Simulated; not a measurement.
# YSi2Ir2, PBE0: a self-consistent calculation at fixed positions

Program: an electronic-structure code (development build), plane waves with its own PAW datasets. The cell is a known structure type with other elements put in, at an estimated volume. It was generated, and needn't be a real material.

## Input

Lengths are in Å, energies in eV and positions fractional. Keys for the starting density, mixing and convergence are left out.

```yaml
crystal:
  lattice:
    - [0.0, 4.080164, 0.0]
    - [4.080164, 0.0, 0.0]
    - [2.040082, 2.040082, -5.020494]
  atoms:
    - { symbol: "Y", position: [0.0, 0.0, 0.0] }
    - { symbol: Si, position: [0.375, 0.375, 0.25] }
    - { symbol: Si, position: [0.625, 0.625, 0.75] }
    - { symbol: Ir, position: [0.75, 0.25, 0.5] }
    - { symbol: Ir, position: [0.25, 0.75, 0.5] }
kpoints:
  mp_grid: { grid: [3, 3, 2], shift: [0, 0, 0] }
magnetization:
  spin_polarized: false
scf:
  occupations: { method: fermi_dirac }
hamiltonian:
  pseudopotentials: { kind: paw }
  xc: pbe0
basis:
  ecutwfc: 420
```

## Result

The hybrid ran on the mesh above. Its free energy and density were then corrected to a 5×5×4 mesh, by adding the change that a PBE run showed between the two meshes.

- Free energy: -28998.5640 eV per cell, -5799.7128 eV per atom (its zero depends on the PAW datasets)
- Valence electrons: 53
- k-points at the start of the run: 8
- Spin: not polarised

Electrons near each atom are the smooth valence density's integral over a sphere (radii in Å: Y 1.40, Si 1.40, Ir 1.40). The spheres may overlap, only waves up to 11 Å⁻¹ are summed, and the values aren't ionic charges.

| Atom | Electrons |
|---|---|
| Y 1 | 8.79 |
| Si 2 | 4.02 |
| Si 3 | 4.02 |
| Ir 4 | 16.30 |
| Ir 5 | 16.30 |

Long-wave Fourier components of the smooth valence density, as its integral over the cell times exp(-iG·r), in electrons:

| h k l | d, Å | Re | Im |
|---|---|---|---|
| 0 0 1 | 5.021 | -19.8 | 0.00 |
| 0 1 0 | 3.780 | 4.05 | 0.00 |
| 0 1 1 | 3.780 | 4.05 | 0.00 |
| 1 0 0 | 3.780 | 4.05 | 0.00 |
| 1 0 1 | 3.780 | 4.05 | 0.00 |
| 1 1 1 | 2.885 | -12.4 | 0.00 |
| 1 -1 0 | 2.885 | -12.4 | 0.00 |
| 0 1 2 | 2.588 | 5.18 | 0.00 |
| 0 1 -1 | 2.588 | 5.18 | 0.00 |
| 1 0 2 | 2.588 | 5.18 | 0.00 |
| 1 0 -1 | 2.588 | 5.18 | 0.00 |
| 0 0 2 | 2.510 | 19.0 | 0.00 |
| 1 1 0 | 2.502 | 20.2 | 0.00 |
| 1 1 2 | 2.502 | 20.2 | 0.00 |

This state isn't known to be the ground state.
